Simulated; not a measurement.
# Nd4As4, PBE: a self-consistent calculation at fixed positions

Program: an electronic-structure code (development build), plane waves with its own PAW datasets. The cell is strained, with displaced atoms. It was generated, and needn't be a real material.

## Input

Lengths are in Å, energies in eV and positions fractional. Keys for the starting density, mixing and convergence are left out.

```yaml
crystal:
  lattice:
    - [-2.980503, 0.011656, 3.038503]
    - [2.877631, -6.014235, 2.91232]
    - [2.984105, 6.14402, 3.065416]
  atoms:
    - { symbol: Nd, position: [0.051053, 0.987321, 0.008651] }
    - { symbol: Nd, position: [0.058141, 0.522463, 0.503907] }
    - { symbol: Nd, position: [0.489051, 0.030866, 0.514596] }
    - { symbol: Nd, position: [0.586659, 0.529196, 0.007344] }
    - { symbol: As, position: [0.016578, 0.255635, 0.768054] }
    - { symbol: As, position: [0.113754, 0.723573, 0.228979] }
    - { symbol: As, position: [0.5338, 0.20545, 0.285136] }
    - { symbol: As, position: [0.526077, 0.77226, 0.742293] }
kpoints:
  mp_grid: { grid: [4, 3, 3], shift: [0.5, 0.5, 0.5] }
magnetization:
  spin_polarized: false
scf:
  occupations: { method: fermi_dirac }
  lower_state_search: "off"
hamiltonian:
  pseudopotentials: { kind: paw }
  xc: pbe
basis:
  ecutwfc: 420
```

## Result

- Free energy: -48752.0069 eV per cell, -6094.0009 eV per atom (its zero depends on the PAW datasets)
- Energy extrapolated to zero smearing: -48750.7638 eV per cell
- Valence electrons: 116
- k-points at the start of the run: 18
- Spin: not polarised

Electrons near each atom are the smooth valence density's integral over a sphere (radii in Å: Nd 1.40, As 1.40). The spheres may overlap, only waves up to 11 Å⁻¹ are summed, and the values aren't ionic charges.

| Atom | Electrons |
|---|---|
| Nd 1 | 11.52 |
| Nd 2 | 11.48 |
| Nd 3 | 11.65 |
| Nd 4 | 11.57 |
| As 5 | 14.16 |
| As 6 | 14.28 |
| As 7 | 14.27 |
| As 8 | 14.21 |

Long-wave Fourier components of the smooth valence density, as its integral over the cell times exp(-iG·r), in electrons:

| h k l | d, Å | Re | Im |
|---|---|---|---|
| 0 0 1 | 6.993 | -0.30 | 0.56 |
| 0 1 0 | 6.796 | 3.05 | 2.68 |
| 0 1 -1 | 6.077 | -1.91 | 5.38 |
| 1 0 0 | 4.255 | -2.38 | -6.82 |
| 0 1 1 | 4.184 | -0.14 | 5.55 |
| 0 1 -2 | 3.691 | -13.7 | 0.20 |
| 1 0 1 | 3.666 | 1.11 | 5.10 |
| 1 1 0 | 3.628 | -1.03 | -3.42 |
| 1 0 -1 | 3.605 | 12.2 | 1.58 |
| 0 2 -1 | 3.603 | 13.5 | 6.47 |
| 1 -1 0 | 3.586 | -13.7 | -0.83 |
| 0 0 2 | 3.496 | -11.9 | -0.07 |
| 1 -1 1 | 3.494 | -9.35 | 9.53 |
| 1 1 -1 | 3.478 | -12.6 | -2.24 |

This state isn't known to be the ground state.
